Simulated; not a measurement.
# H2Cl2Gd2, r2SCAN with spin-orbit coupling: a self-consistent calculation at fixed positions

Program: an electronic-structure code (development build), plane waves with its own PAW datasets. The cell is a known structure type with other elements put in, at an estimated volume. It was generated, and needn't be a real material.

## Input

Lengths are in Å, energies in eV and positions fractional. Keys for the starting density, mixing and convergence are left out.

```yaml
crystal:
  lattice:
    - [1.896826, 3.285397, 0.0]
    - [-1.896826, 3.285397, 0.0]
    - [-1.896826, 1.095129, 9.280018]
  atoms:
    - { symbol: H, position: [0.198, 0.604, 0.594] }
    - { symbol: H, position: [0.802, 0.396, 0.406] }
    - { symbol: Cl, position: [0.3893, 0.2214, 0.1679] }
    - { symbol: Cl, position: [0.6107, 0.7786, 0.8321] }
    - { symbol: Gd, position: [0.11723, 0.76554, 0.35169], spin: 7, spin_axis: [-0.19893, 0.11485, 0.97326] }
    - { symbol: Gd, position: [0.88277, 0.23446, 0.64831], spin: -7, spin_axis: [-0.19893, 0.11485, 0.97326] }
kpoints:
  mp_grid: { grid: [6, 6, 2], shift: [0.0, 0.0, 0.0] }
magnetization:
  noncollinear: true
  spin_orbit: true
scf:
  occupations: { method: gaussian, width: 0.042 }
hamiltonian:
  pseudopotentials: { kind: paw_fr }
  xc: r2scan
basis:
  ecutwfc: 500
```

## Result

- Free energy: -20862.6321 eV per cell, -3477.1054 eV per atom (its zero depends on the PAW datasets)
- Energy extrapolated to zero smearing: -20862.6316 eV per cell
- Valence electrons: 52
- k-points at the start of the run: 72
- Spin: spinor wavefunctions
- Total spin moment of the cell: about (0.0, 0.0, 0.0) μB

Electrons near each atom are the smooth valence density's integral over a sphere (radii in Å: H 0.66, Cl 1.28, Gd 1.40). The spheres may overlap, only waves up to 11 Å⁻¹ are summed, and the values aren't ionic charges. The spin moments are the program's own, under a smooth weight round each atom that overlaps its neighbours', so an atom can show some of a neighbour's spin and they needn't add up to the total.

| Atom | Electrons | Spin moment (x, y, z), μB |
|---|---|---|
| H 1 | 0.72 | 0.03, -0.02, -0.17 |
| H 2 | 0.72 | -0.03, 0.02, 0.17 |
| Cl 3 | 6.28 | 0.00, 0.00, 0.00 |
| Cl 4 | 6.28 | 0.00, 0.00, 0.00 |
| Gd 5 | 15.71 | -1.35, 0.78, 6.59 |
| Gd 6 | 15.71 | 1.35, -0.78, -6.59 |

Long-wave Fourier components of the smooth valence density, as its integral over the cell times exp(-iG·r), in electrons:

| h k l | d, Å | Re | Im |
|---|---|---|---|
| 0 0 1 | 9.280 | -15.1 | 0.00 |
| 0 0 2 | 4.640 | -12.4 | 0.00 |
| 0 1 1 | 3.263 | 10.8 | 0.00 |
| 1 0 0 | 3.263 | 10.8 | 0.00 |
| 1 1 0 | 3.263 | 10.8 | 0.00 |
| 0 1 0 | 3.197 | 2.35 | 0.00 |
| 1 0 -1 | 3.197 | 2.35 | 0.00 |
| 1 1 1 | 3.197 | 2.35 | 0.00 |
| 0 0 3 | 3.093 | 13.0 | 0.00 |
| 0 1 2 | 2.971 | -26.2 | 0.00 |
| 1 0 1 | 2.971 | -26.2 | 0.00 |
| 1 1 -1 | 2.971 | -26.2 | 0.00 |
| 0 1 -1 | 2.830 | -9.44 | 0.00 |
| 1 0 -2 | 2.830 | -9.44 | 0.00 |

This state isn't known to be the ground state.
